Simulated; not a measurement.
# Ga6Be4Zr3, a composed functional: a self-consistent calculation at fixed positions

Program: an electronic-structure code (development build), plane waves with its own PAW datasets. The cell is a known structure type with other elements put in, then strained and with its atoms displaced. It was generated, and needn't be a real material.

## Input

Lengths are in Å, energies in eV and positions fractional. Keys for the starting density, mixing and convergence are left out.

```yaml
crystal:
  lattice:
    - [1.83429, 3.172742, -0.025993]
    - [-1.870925, 3.193894, -0.039751]
    - [0.0799, -2.308976, 17.812185]
  atoms:
    - { symbol: Ga, position: [0.995514, 0.015524, 0.001905] }
    - { symbol: Be, position: [0.518212, 0.522648, 0.614406] }
    - { symbol: Ga, position: [0.389847, 0.366678, 0.150092] }
    - { symbol: Zr, position: [0.8992, 0.952916, 0.743817] }
    - { symbol: Ga, position: [0.26204, 0.14052, 0.659392] }
    - { symbol: Be, position: [0.405301, 0.394731, 0.327445] }
    - { symbol: Ga, position: [0.570785, 0.618241, 0.820504] }
    - { symbol: Ga, position: [0.600294, 0.40366, 0.502321] }
    - { symbol: Be, position: [0.067289, 0.037222, 0.225423] }
    - { symbol: Ga, position: [0.120377, 0.125013, 0.341039] }
    - { symbol: Be, position: [0.152411, 0.129567, 0.460221] }
    - { symbol: Zr, position: [0.293606, 0.361669, 0.922796] }
    - { symbol: Zr, position: [0.711697, 0.690136, 0.076953] }
kpoints:
  mp_grid: { grid: [6, 6, 1], shift: [0.5, 0.0, 0.5] }
magnetization:
  spin_polarized: false
scf:
  occupations: { method: cold, width: 0.049 }
  lower_state_search: "off"
hamiltonian:
  pseudopotentials: { kind: paw }
  xc:
    exchange: { pbe: { weight: 1.0, kappa: 1.223, mu: 0.1738 } }
    correlation: { pbe: { weight: 1.0, beta: 0.0849 } }
basis:
  ecutwfc: 420
```

## Result

- Free energy: -35378.9698 eV per cell, -2721.4592 eV per atom (its zero depends on the PAW datasets)
- Energy extrapolated to zero smearing: -35378.9685 eV per cell
- Valence electrons: 122
- k-points at the start of the run: 18
- Spin: not polarised

Electrons near each atom are the smooth valence density's integral over a sphere (radii in Å: Ga 1.40, Be 1.31, Zr 1.40). The spheres may overlap, only waves up to 11 Å⁻¹ are summed, and the values aren't ionic charges.

| Atom | Electrons |
|---|---|
| Ga 1 | 12.84 |
| Be 2 | 2.17 |
| Ga 3 | 12.40 |
| Zr 4 | 10.39 |
| Ga 5 | 12.50 |
| Be 6 | 2.19 |
| Ga 7 | 12.52 |
| Ga 8 | 12.20 |
| Be 9 | 1.78 |
| Ga 10 | 12.59 |
| Be 11 | 2.13 |
| Zr 12 | 10.18 |
| Zr 13 | 10.52 |

Long-wave Fourier components of the smooth valence density, as its integral over the cell times exp(-iG·r), in electrons:

| h k l | d, Å | Re | Im |
|---|---|---|---|
| 0 0 1 | 17.787 | 15.5 | 10.2 |
| 0 0 2 | 8.893 | 3.39 | -3.60 |
| 0 0 3 | 5.929 | 4.79 | -14.4 |
| 0 0 4 | 4.447 | -1.09 | -3.84 |
| 0 0 5 | 3.557 | -9.10 | 9.92 |
| 0 1 0 | 3.209 | 0.68 | -18.7 |
| 0 1 -1 | 3.201 | 6.34 | 9.41 |
| 1 1 -1 | 3.181 | -5.41 | 10.1 |
| 1 0 0 | 3.180 | -5.97 | -9.00 |
| 1 0 -1 | 3.165 | 7.93 | 5.97 |
| 1 1 0 | 3.153 | 11.3 | -8.85 |
| 0 1 1 | 3.116 | -10.1 | 14.3 |
| 1 1 -2 | 3.110 | -1.59 | -6.10 |
| 1 0 1 | 3.096 | -1.68 | -2.14 |

This state isn't known to be the ground state.
